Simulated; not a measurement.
# Ti2P4, a composed functional: a self-consistent calculation at fixed positions

Program: an electronic-structure code (development build), plane waves with its own PAW datasets. The cell is a known structure type with other elements put in, at an estimated volume. It was generated, and needn't be a real material.

## Input

Lengths are in Å, energies in eV and positions fractional. Keys for the starting density, mixing and convergence are left out.

```yaml
crystal:
  lattice:
    - [0.0, 3.117166, 0.0]
    - [4.282325, -1.558583, 0.0]
    - [-0.708985, 1.558583, -6.354608]
  atoms:
    - { symbol: Ti, position: [0.8452, 0.3922, 0.7018] }
    - { symbol: Ti, position: [0.1548, 0.6078, 0.2982] }
    - { symbol: P, position: [0.1665, 0.2568, 0.9688] }
    - { symbol: P, position: [0.8785, 0.7432, 0.0312] }
    - { symbol: P, position: [0.5933, 0.8021, 0.6067] }
    - { symbol: P, position: [0.3979, 0.1979, 0.3933] }
kpoints:
  mp_grid: { grid: [6, 4, 3], shift: [0.5, 0.0, 0.5] }
magnetization:
  spin_polarized: false
scf:
  occupations: { method: fermi_dirac }
  lower_state_search: "off"
hamiltonian:
  pseudopotentials: { kind: paw }
  xc: { exchange: pbe, correlation: pbe }
basis:
  ecutwfc: 420
```

## Result

- Free energy: -8025.6440 eV per cell, -1337.6073 eV per atom (its zero depends on the PAW datasets)
- Energy extrapolated to zero smearing: -8025.5818 eV per cell
- Valence electrons: 44
- k-points at the start of the run: 36
- Spin: not polarised

Electrons near each atom are the smooth valence density's integral over a sphere (radii in Å: Ti 1.40, P 1.39). The spheres may overlap, only waves up to 11 Å⁻¹ are summed, and the values aren't ionic charges.

| Atom | Electrons |
|---|---|
| Ti 1 | 11.50 |
| Ti 2 | 11.50 |
| P 3 | 4.82 |
| P 4 | 4.82 |
| P 5 | 4.73 |
| P 6 | 4.73 |

Long-wave Fourier components of the smooth valence density, as its integral over the cell times exp(-iG·r), in electrons:

| h k l | d, Å | Re | Im |
|---|---|---|---|
| 0 0 1 | 6.355 | -4.76 | 0.00 |
| 0 1 0 | 4.256 | -12.6 | 0.00 |
| 0 1 -1 | 3.733 | -5.74 | 0.00 |
| 0 1 1 | 3.368 | 10.2 | 0.00 |
| 0 0 2 | 3.177 | -8.13 | 0.00 |
| 1 0 0 | 2.877 | 7.28 | -0.36 |
| 1 -1 1 | 2.877 | 7.29 | -0.36 |
| 1 0 1 | 2.829 | -10.2 | -0.31 |
| 1 -1 0 | 2.829 | -10.2 | -0.31 |
| 0 1 -2 | 2.693 | 9.81 | 0.00 |
| 1 0 -1 | 2.452 | 10.5 | -0.05 |
| 1 -1 2 | 2.452 | 10.4 | -0.05 |
| 0 1 2 | 2.421 | 5.96 | 0.00 |
| 1 0 2 | 2.366 | 2.23 | -0.22 |

This state isn't known to be the ground state.
